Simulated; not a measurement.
# F10In4P2, a composed functional: a self-consistent calculation at fixed positions

Program: an electronic-structure code (development build), plane waves with its own PAW datasets. The cell is a slab in vacuum. It was generated, and needn't be a real material.

## Input

Lengths are in Å, energies in eV and positions fractional. Keys for the starting density, mixing and convergence are left out.

```yaml
crystal:
  lattice:
    - [6.645399, 0.0, 0.0]
    - [-2.062893, 6.857952, 0.0]
    - [0.0, 0.0, 13.898742]
  atoms:
    - { symbol: F, position: [0.900027, 0.159434, 0.091341] }
    - { symbol: F, position: [0.041929, 0.741867, 0.060616] }
    - { symbol: F, position: [0.443242, 0.827972, 0.164499] }
    - { symbol: F, position: [0.331291, 0.760755, 0.353796] }
    - { symbol: In, position: [0.568523, 0.164033, 0.141237] }
    - { symbol: In, position: [0.356468, 0.718389, 0.014867] }
    - { symbol: F, position: [0.238323, 0.399833, 0.038359] }
    - { symbol: F, position: [0.683371, 0.474673, 0.10295] }
    - { symbol: P, position: [0.115208, 0.278087, 0.133991] }
    - { symbol: P, position: [0.823288, 0.591496, 0.006267] }
    - { symbol: F, position: [0.246029, 0.136715, 0.183977] }
    - { symbol: F, position: [0.530315, 0.45265, 0.332126] }
    - { symbol: F, position: [0.090604, 0.444612, 0.218955] }
    - { symbol: F, position: [0.678161, 0.159144, 0.293794] }
    - { symbol: In, position: [0.680667, 0.79217, 0.277628] }
    - { symbol: In, position: [0.11152, 0.798353, 0.232445] }
kpoints:
  mp_grid: { grid: [3, 3, 1], shift: [0.5, 0.5, 0.0] }
magnetization:
  spin_polarized: false
scf:
  occupations: { method: methfessel_paxton, width: 0.0518 }
  lower_state_search: "off"
hamiltonian:
  pseudopotentials: { kind: paw }
  xc:
    exchange: { pbe: { weight: 1.0, kappa: 0.76, mu: 0.1201 } }
    correlation: pbe
basis:
  ecutwfc: 420
```

## Result

- Free energy: -31501.0106 eV per cell, -1968.8132 eV per atom (its zero depends on the PAW datasets)
- Energy extrapolated to zero smearing: -31501.0099 eV per cell
- Valence electrons: 132
- k-points at the start of the run: 5
- Spin: not polarised

Electrons near each atom are the smooth valence density's integral over a sphere (radii in Å: F 0.96, In 1.40, P 1.39). The spheres may overlap, only waves up to 11 Å⁻¹ are summed, and the values aren't ionic charges.

| Atom | Electrons |
|---|---|
| F 1 | 6.82 |
| F 2 | 6.77 |
| F 3 | 6.70 |
| F 4 | 6.59 |
| In 5 | 11.47 |
| In 6 | 11.41 |
| F 7 | 6.77 |
| F 8 | 6.75 |
| P 9 | 7.89 |
| P 10 | 5.38 |
| F 11 | 6.80 |
| F 12 | 6.55 |
| F 13 | 6.69 |
| F 14 | 6.58 |
| In 15 | 11.17 |
| In 16 | 11.30 |

Long-wave Fourier components of the smooth valence density, as its integral over the cell times exp(-iG·r), in electrons:

| h k l | d, Å | Re | Im |
|---|---|---|---|
| 0 0 1 | 13.899 | 49.7 | -88.8 |
| 0 0 2 | 6.949 | -18.7 | -33.3 |
| 0 1 0 | 6.858 | -4.12 | 15.2 |
| 1 0 0 | 6.364 | -12.8 | -9.47 |
| 0 1 1 | 6.150 | 0.40 | -5.14 |
| 0 1 -1 | 6.150 | -12.0 | 4.84 |
| 1 0 1 | 5.786 | 3.00 | 0.52 |
| 1 0 -1 | 5.786 | 6.54 | -19.0 |
| 1 -1 0 | 5.525 | -17.5 | 3.94 |
| 1 -1 1 | 5.135 | -9.59 | 12.4 |
| 1 -1 -1 | 5.135 | -7.84 | -8.93 |
| 0 1 2 | 4.881 | -29.7 | -4.66 |
| 0 1 -2 | 4.881 | 0.08 | 5.36 |
| 1 0 2 | 4.693 | -1.47 | -15.9 |

This state isn't known to be the ground state.
